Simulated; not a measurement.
# Pb2Sn4, a composed functional: a self-consistent calculation at fixed positions

Program: an electronic-structure code (development build), plane waves with its own PAW datasets. The cell is a known structure type with other elements put in, at an estimated volume. It was generated, and needn't be a real material.

## Input

Lengths are in Å, energies in eV and positions fractional. Keys for the starting density, mixing and convergence are left out.

```yaml
crystal:
  lattice:
    - [4.389868, 0.0, 0.0]
    - [2.194934, -8.631542, 0.0]
    - [0.0, 0.0, -4.348907]
  atoms:
    - { symbol: Pb, position: [0.106, 0.788, 0.75] }
    - { symbol: Pb, position: [0.894, 0.212, 0.25] }
    - { symbol: Sn, position: [0.75, 0.5, 0.75] }
    - { symbol: Sn, position: [0.25, 0.5, 0.25] }
    - { symbol: Sn, position: [0.441, 0.118, 0.75] }
    - { symbol: Sn, position: [0.559, 0.882, 0.25] }
kpoints:
  mp_grid: { grid: [3, 1, 3], shift: [0, 0, 0] }
magnetization:
  spin_polarized: false
scf:
  occupations: { method: fermi_dirac, width: 0.1211 }
hamiltonian:
  pseudopotentials: { kind: paw }
  xc:
    exchange: hjs_pbesol
    correlation: pbesol
    exx: { coeff: 0.268, omega: 0.186 }
basis:
  ecutwfc: 420
```

## Result

The hybrid ran on the mesh above. Its free energy and density were then corrected to a 4×2×4 mesh, by adding the change that a PBEsol run showed between the two meshes.

- Free energy: -47503.5552 eV per cell, -7917.2592 eV per atom (its zero depends on the PAW datasets)
- Valence electrons: 84
- k-points at the start of the run: 4
- Spin: not polarised

Electrons near each atom are the smooth valence density's integral over a sphere (radii in Å: Pb 1.40, Sn 1.40). The spheres may overlap, only waves up to 11 Å⁻¹ are summed, and the values aren't ionic charges.

| Atom | Electrons |
|---|---|
| Pb 1 | 12.01 |
| Pb 2 | 12.01 |
| Sn 3 | 12.16 |
| Sn 4 | 12.16 |
| Sn 5 | 12.18 |
| Sn 6 | 12.18 |

Long-wave Fourier components of the smooth valence density, as its integral over the cell times exp(-iG·r), in electrons:

| h k l | d, Å | Re | Im |
|---|---|---|---|
| 0 1 0 | 8.632 | -0.72 | 0.00 |
| 0 2 0 | 4.316 | 4.84 | 0.00 |
| 1 0 0 | 4.255 | -3.68 | 0.00 |
| 1 1 0 | 4.255 | -3.67 | 0.00 |
| 0 1 1 | 3.884 | -4.87 | 0.00 |
| 0 1 -1 | 3.884 | 4.87 | 0.00 |
| 1 2 0 | 3.490 | -15.2 | 0.00 |
| 1 -1 0 | 3.490 | -15.2 | 0.00 |
| 0 2 1 | 3.063 | 9.44 | 0.00 |
| 0 2 -1 | 3.063 | -9.44 | 0.00 |
| 1 0 1 | 3.041 | -1.10 | 0.00 |
| 1 0 -1 | 3.041 | 1.10 | 0.00 |
| 1 1 1 | 3.041 | 1.10 | 0.00 |
| 1 1 -1 | 3.041 | -1.10 | 0.00 |

This state isn't known to be the ground state.
